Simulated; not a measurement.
# Ta2O5, PBE with spin-orbit coupling: a self-consistent calculation at fixed positions

Program: an electronic-structure code (development build), plane waves with its own PAW datasets. The cell is strained, with displaced atoms. It was generated, and needn't be a real material.

## Input

Lengths are in Å, energies in eV and positions fractional. Keys for the starting density, mixing and convergence are left out.

```yaml
crystal:
  lattice:
    - [2.55819421, 2.30704349, 0.00784418]
    - [2.57110102, -2.32139531, 0.0187224]
    - [1.76639263, 0.00785099, -5.50357461]
  atoms:
    - { symbol: Ta, position: [0.21729498, 0.22276472, 0.75367101] }
    - { symbol: Ta, position: [0.80868836, 0.79575258, 0.2568138] }
    - { symbol: O, position: [0.37232821, 0.04996738, 0.06780732] }
    - { symbol: O, position: [0.96773095, 0.66177697, 0.92673484] }
    - { symbol: O, position: [0.75441618, 0.3862434, 0.67711614] }
    - { symbol: O, position: [0.61304463, 0.23804855, 0.31178494] }
    - { symbol: O, position: [0.23084977, 0.80613968, 0.47804143] }
kpoints:
  mp_grid: { grid: [5, 5, 3], shift: [0.5, 0.5, 0.0] }
magnetization:
  noncollinear: true
  spin_orbit: true
scf:
  occupations: { method: fermi_dirac, width: 0.0184 }
hamiltonian:
  pseudopotentials: { kind: paw_fr }
  xc: pbe
basis:
  ecutwfc: 420
```

## Result

- Free energy: -22747.3654 eV per cell, -3249.6236 eV per atom (its zero depends on the PAW datasets)
- Energy extrapolated to zero smearing: -22747.3654 eV per cell
- Valence electrons: 56
- k-points at the start of the run: 38
- Spin: spinor wavefunctions, with every site's spin moment under 0.01 μB

Electrons near each atom are the smooth valence density's integral over a sphere (radii in Å: Ta 1.40, O 0.95). The spheres may overlap, only waves up to 11 Å⁻¹ are summed, and the values aren't ionic charges.

| Atom | Electrons |
|---|---|
| Ta 1 | 12.22 |
| Ta 2 | 12.39 |
| O 3 | 5.87 |
| O 4 | 5.85 |
| O 5 | 6.02 |
| O 6 | 6.06 |
| O 7 | 5.80 |

Long-wave Fourier components of the smooth valence density, as its integral over the cell times exp(-iG·r), in electrons:

| h k l | d, Å | Re | Im |
|---|---|---|---|
| 0 0 1 | 5.513 | -0.18 | -0.76 |
| 0 1 0 | 3.373 | 3.72 | -1.02 |
| 1 0 0 | 3.351 | 2.53 | 0.35 |
| 0 1 1 | 3.181 | 11.6 | -6.84 |
| 1 0 1 | 3.173 | 11.0 | 4.30 |
| 0 0 2 | 2.756 | -7.77 | 1.75 |
| 0 1 -1 | 2.647 | -6.43 | 7.15 |
| 1 0 -1 | 2.630 | -5.64 | -6.21 |
| 1 1 1 | 2.536 | -2.92 | 0.82 |
| 1 1 0 | 2.446 | -5.99 | 1.45 |
| 1 0 2 | 2.388 | -0.39 | -5.88 |
| 0 1 2 | 2.386 | -2.17 | 7.82 |
| 1 -1 0 | 2.314 | -2.08 | -13.9 |
| 1 1 2 | 2.184 | -3.12 | -1.13 |

This state isn't known to be the ground state.
